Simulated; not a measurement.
# Eu3BiN, r2SCAN +U: a self-consistent calculation at fixed positions

Program: an electronic-structure code (development build), plane waves with its own PAW datasets. The cell is a known structure type with other elements put in, then strained and with its atoms displaced. It was generated, and needn't be a real material.

## Input

Lengths are in Å, energies in eV and positions fractional. Keys for the starting density, mixing and convergence are left out.

```yaml
crystal:
  lattice:
    - [5.242949, -0.044497, 0.03773]
    - [-0.044497, 5.092678, 0.052526]
    - [0.03773, 0.052526, 5.398955]
  atoms:
    - { symbol: Eu, position: [0.487045, 0.503675, 0.996297], spin: 2.34 }
    - { symbol: Eu, position: [0.993102, 0.505084, 0.486626], spin: 2.34 }
    - { symbol: Eu, position: [0.476831, 0.997434, 0.49136], spin: 2.34 }
    - { symbol: Bi, position: [0.999723, 0.999885, 0.010409], spin: 2.34 }
    - { symbol: "N", position: [0.504609, 0.504576, 0.497569], spin: 2.34 }
kpoints:
  mp_grid: { grid: [4, 4, 4], shift: [0.0, 0.5, 0.0] }
magnetization:
  spin_polarized: true
scf:
  occupations: { method: gaussian, width: 0.0179 }
  lower_state_search: "off"
hamiltonian:
  pseudopotentials: { kind: paw }
  xc: r2scan
  hubbard:
    projectors: all-electron-ortho-atomic
    sites: [{ species: Eu, l: f, u_eff: 5.96 }]
basis:
  ecutwfc: 500
```

## Result

- Free energy: -39141.1387 eV per cell, -7828.2277 eV per atom (its zero depends on the PAW datasets)
- Valence electrons: 71
- Spin: collinear
- Total spin moment of the cell: about 21.0 μB

Electrons near each atom are the smooth valence density's integral over a sphere (radii in Å: Eu 1.40, Bi 1.40, N 1.02). The spheres may overlap, only waves up to 11 Å⁻¹ are summed, and the values aren't ionic charges. The spin moments are the program's own, from other spheres that don't overlap.

| Atom | Electrons | Spin moment, μB |
|---|---|---|
| Eu 1 | 14.85 | 6.87 |
| Eu 2 | 14.88 | 6.82 |
| Eu 3 | 14.90 | 6.80 |
| Bi 4 | 12.95 | -0.13 |
| N 5 | 4.71 | -0.30 |

Long-wave Fourier components of the smooth valence density, as its integral over the cell times exp(-iG·r), in electrons:

| h k l | d, Å | Re | Im |
|---|---|---|---|
| 0 0 1 | 5.398 | -6.35 | -2.47 |
| 1 0 0 | 5.242 | -6.17 | -2.35 |
| 0 1 0 | 5.091 | -6.33 | 1.11 |
| 1 0 1 | 3.788 | 2.48 | -1.07 |
| 0 1 1 | 3.742 | 2.51 | -0.91 |
| 1 0 -1 | 3.734 | 2.47 | 1.33 |
| 1 -1 0 | 3.684 | 2.52 | -1.14 |
| 0 1 -1 | 3.667 | 2.34 | 0.10 |
| 1 1 0 | 3.621 | 2.50 | -1.51 |
| 1 -1 -1 | 3.050 | 34.3 | 2.06 |
| 1 1 1 | 3.041 | 33.9 | 3.54 |
| 1 -1 1 | 3.037 | 33.8 | 4.09 |
| 1 1 -1 | 2.974 | 33.5 | 1.46 |
| 0 0 2 | 2.699 | 36.7 | 2.08 |

This state isn't known to be the ground state.
